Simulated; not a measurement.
# Fe2N2, PBE +U: a self-consistent calculation at fixed positions

Program: an electronic-structure code (development build), plane waves with its own PAW datasets. The cell is a known structure type with other elements put in, at an estimated volume. It was generated, and needn't be a real material.

## Input

Lengths are in Å, energies in eV and positions fractional. Keys for the starting density, mixing and convergence are left out.

```yaml
crystal:
  lattice:
    - [2.12505017, 2.12505017, 0.0]
    - [-2.12505017, 2.12505017, 0.0]
    - [0.0, 0.0, 4.25010033]
  atoms:
    - { symbol: Fe, position: [0.0, 0.0, 0.0], spin: 5.0 }
    - { symbol: Fe, position: [0.5, 0.5, 0.5], spin: 5.0 }
    - { symbol: "N", position: [0.0, 0.0, 0.5] }
    - { symbol: "N", position: [0.5, 0.5, 0.0] }
kpoints:
  mp_grid: { grid: [6, 6, 4], shift: [0.0, 0.0, 0.0] }
magnetization:
  spin_polarized: true
scf:
  occupations: { method: fermi_dirac, width: 0.0603 }
hamiltonian:
  pseudopotentials: { kind: paw }
  xc: pbe
  hubbard:
    projectors: all-electron-ortho-atomic
    sites: [{ species: Fe, l: d, u_eff: 5.73 }]
basis:
  ecutwfc: 420
```

## Result

- Free energy: -9722.2242 eV per cell, -2430.5560 eV per atom (its zero depends on the PAW datasets)
- Energy extrapolated to zero smearing: -9722.2174 eV per cell
- Valence electrons: 42
- k-points at the start of the run: 76 (the crystal's symmetry wasn't imposed)
- Spin: collinear
- Total spin moment of the cell: about 6.0 μB

Electrons near each atom are the smooth valence density's integral over a sphere (radii in Å: Fe 1.40, N 1.02). The spheres may overlap, only waves up to 11 Å⁻¹ are summed, and the values aren't ionic charges. The spin moments are the program's own, from other spheres that don't overlap.

| Atom | Electrons | Spin moment, μB |
|---|---|---|
| Fe 1 | 15.76 | 3.14 |
| Fe 2 | 15.76 | 3.14 |
| N 3 | 4.87 | -0.36 |
| N 4 | 4.87 | -0.36 |

Long-wave Fourier components of the smooth valence density, as its integral over the cell times exp(-iG·r), in electrons:

| h k l | d, Å | Re | Im |
|---|---|---|---|
| 0 1 1 | 2.454 | 14.2 | 0.00 |
| 0 1 -1 | 2.454 | 14.4 | 0.00 |
| 1 0 1 | 2.454 | 14.3 | 0.00 |
| 1 0 -1 | 2.454 | 14.3 | 0.00 |
| 1 1 0 | 2.125 | 22.3 | 0.00 |
| 1 -1 0 | 2.125 | 22.3 | 0.00 |
| 0 0 2 | 2.125 | 22.3 | 0.00 |
| 1 1 1 | 1.901 | 0.02 | 0.00 |
| 1 1 -1 | 1.901 | 0.24 | 0.00 |
| 1 -1 1 | 1.901 | -0.24 | 0.00 |
| 1 -1 -1 | 1.901 | -0.02 | 0.00 |
| 1 0 2 | 1.735 | -0.15 | 0.00 |
| 1 0 -2 | 1.735 | 0.15 | 0.00 |
| 0 2 0 | 1.503 | 14.0 | 0.00 |

This state isn't known to be the ground state.
